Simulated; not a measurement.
# Cs2SbAgCl6, PBE: a self-consistent calculation at fixed positions

Program: an electronic-structure code (development build), plane waves with its own PAW datasets. The cell is strained, with displaced atoms. It was generated, and needn't be a real material.

## Input

Lengths are in Å, energies in eV and positions fractional. Keys for the starting density, mixing and convergence are left out.

```yaml
crystal:
  lattice:
    - [0.024837, 5.250605, 5.283969]
    - [5.333403, -0.005842, 5.314648]
    - [5.328831, 5.276713, -0.001271]
  atoms:
    - { symbol: Cs, position: [0.226196, 0.288541, 0.244471] }
    - { symbol: Cs, position: [0.711492, 0.733193, 0.789808] }
    - { symbol: Sb, position: [0.967105, 0.010448, 0.02304] }
    - { symbol: Ag, position: [0.521055, 0.518226, 0.471167] }
    - { symbol: Cl, position: [0.762325, 0.234396, 0.241543] }
    - { symbol: Cl, position: [0.223565, 0.749025, 0.253509] }
    - { symbol: Cl, position: [0.244934, 0.753347, 0.779556] }
    - { symbol: Cl, position: [0.74285, 0.275805, 0.750313] }
    - { symbol: Cl, position: [0.240208, 0.27979, 0.758188] }
    - { symbol: Cl, position: [0.752079, 0.749422, 0.256688] }
kpoints:
  mp_grid: { grid: [3, 3, 3], shift: [0.5, 0.0, 0.0] }
magnetization:
  spin_polarized: false
scf:
  occupations: { method: fermi_dirac }
  lower_state_search: "off"
hamiltonian:
  pseudopotentials: { kind: paw }
  xc: pbe
basis:
  ecutwfc: 420
```

## Result

- Free energy: -31905.8141 eV per cell, -3190.5814 eV per atom (its zero depends on the PAW datasets)
- Energy extrapolated to zero smearing: -31905.8140 eV per cell
- Valence electrons: 94
- k-points at the start of the run: 14
- Spin: not polarised

Electrons near each atom are the smooth valence density's integral over a sphere (radii in Å: Cs 1.40, Sb 1.40, Ag 1.40, Cl 1.28). The spheres may overlap, only waves up to 11 Å⁻¹ are summed, and the values aren't ionic charges.

| Atom | Electrons |
|---|---|
| Cs 1 | 6.68 |
| Cs 2 | 6.68 |
| Sb 3 | 12.96 |
| Ag 4 | 17.92 |
| Cl 5 | 6.30 |
| Cl 6 | 6.23 |
| Cl 7 | 6.21 |
| Cl 8 | 6.23 |
| Cl 9 | 6.18 |
| Cl 10 | 6.28 |

Long-wave Fourier components of the smooth valence density, as its integral over the cell times exp(-iG·r), in electrons:

| h k l | d, Å | Re | Im |
|---|---|---|---|
| 0 1 0 | 6.130 | -7.97 | 1.48 |
| 0 0 1 | 6.123 | -0.92 | -4.96 |
| 1 1 1 | 6.121 | -0.89 | 1.14 |
| 1 0 0 | 6.083 | -3.19 | 4.58 |
| 0 1 1 | 5.319 | 27.6 | -1.57 |
| 1 1 0 | 5.300 | 27.4 | -2.57 |
| 1 0 1 | 5.266 | 27.7 | -1.84 |
| 1 2 1 | 3.765 | 23.8 | -2.29 |
| 1 1 2 | 3.749 | 24.1 | -1.04 |
| 0 1 -1 | 3.747 | 23.0 | -1.12 |
| 1 0 -1 | 3.744 | 22.3 | 1.59 |
| 1 -1 0 | 3.735 | 23.4 | 4.63 |
| 2 1 1 | 3.724 | 23.5 | 0.11 |
| 1 2 2 | 3.210 | -6.90 | -1.49 |

This state isn't known to be the ground state.
